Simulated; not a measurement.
# HfGe6Fe5, r2SCAN: a self-consistent calculation at fixed positions

Program: an electronic-structure code (development build), plane waves with its own PAW datasets. The cell is a crystal's, with a point defect. It was generated, and needn't be a real material.

## Input

Lengths are in Å, energies in eV and positions fractional. Keys for the starting density, mixing and convergence are left out.

```yaml
crystal:
  lattice:
    - [4.996799, 0.00211, 0.002209]
    - [-2.496572, 4.326989, -0.005586]
    - [0.003523, -0.008254, 7.976818]
  atoms:
    - { symbol: Hf, position: [0.99246, 0.008867, 0.01631] }
    - { symbol: Ge, position: [0.359178, 0.674975, 0.496049] }
    - { symbol: Ge, position: [0.652866, 0.346847, 0.504608] }
    - { symbol: Ge, position: [0.311453, 0.653068, 0.988179] }
    - { symbol: Ge, position: [0.673664, 0.31551, 0.001306] }
    - { symbol: Ge, position: [0.027149, 0.030986, 0.340535] }
    - { symbol: Ge, position: [0.000792, 0.97541, 0.658364] }
    - { symbol: Fe, position: [0.504082, 0.99649, 0.228313] }
    - { symbol: Fe, position: [0.53051, 0.518338, 0.240546] }
    - { symbol: Fe, position: [0.000357, 0.520482, 0.247757] }
    - { symbol: Fe, position: [0.517198, 0.524802, 0.736015] }
    - { symbol: Fe, position: [0.523007, 0.031926, 0.775072] }
kpoints:
  mp_grid: { grid: [4, 4, 3], shift: [0.0, 0.0, 0.5] }
magnetization:
  spin_polarized: false
scf:
  occupations: { method: methfessel_paxton, width: 0.0164 }
  lower_state_search: "off"
hamiltonian:
  pseudopotentials: { kind: paw }
  xc: r2scan
basis:
  ecutwfc: 500
```

## Result

- Free energy: -63977.1360 eV per cell, -5331.4280 eV per atom (its zero depends on the PAW datasets)
- Energy extrapolated to zero smearing: -63977.1362 eV per cell
- Valence electrons: 190
- k-points at the start of the run: 26
- Spin: not polarised

Electrons near each atom are the smooth valence density's integral over a sphere (radii in Å: Hf 1.40, Ge 1.40, Fe 1.40). The spheres may overlap, only waves up to 11 Å⁻¹ are summed, and the values aren't ionic charges.

| Atom | Electrons |
|---|---|
| Hf 1 | 23.95 |
| Ge 2 | 13.16 |
| Ge 3 | 13.16 |
| Ge 4 | 13.38 |
| Ge 5 | 13.61 |
| Ge 6 | 13.24 |
| Ge 7 | 13.04 |
| Fe 8 | 16.25 |
| Fe 9 | 16.24 |
| Fe 10 | 16.22 |
| Fe 11 | 16.09 |
| Fe 12 | 16.10 |

Long-wave Fourier components of the smooth valence density, as its integral over the cell times exp(-iG·r), in electrons:

| h k l | d, Å | Re | Im |
|---|---|---|---|
| 0 0 1 | 7.977 | 14.2 | -16.8 |
| 1 0 0 | 4.329 | -19.8 | 5.39 |
| 0 1 0 | 4.328 | 7.12 | 1.06 |
| 1 -1 0 | 4.326 | 8.13 | -1.13 |
| 0 0 2 | 3.988 | -9.43 | -6.54 |
| 0 1 -1 | 3.808 | 12.2 | -13.2 |
| 1 -1 1 | 3.806 | -1.36 | 13.8 |
| 1 0 -1 | 3.805 | 10.3 | 16.5 |
| 1 0 1 | 3.804 | 7.24 | -13.6 |
| 0 1 1 | 3.801 | 13.1 | 6.86 |
| 1 -1 -1 | 3.800 | -0.90 | -6.65 |
| 0 1 -2 | 2.936 | 0.04 | -3.50 |
| 1 -1 2 | 2.935 | -2.08 | -3.26 |
| 1 0 -2 | 2.934 | 17.9 | -1.99 |

This state isn't known to be the ground state.
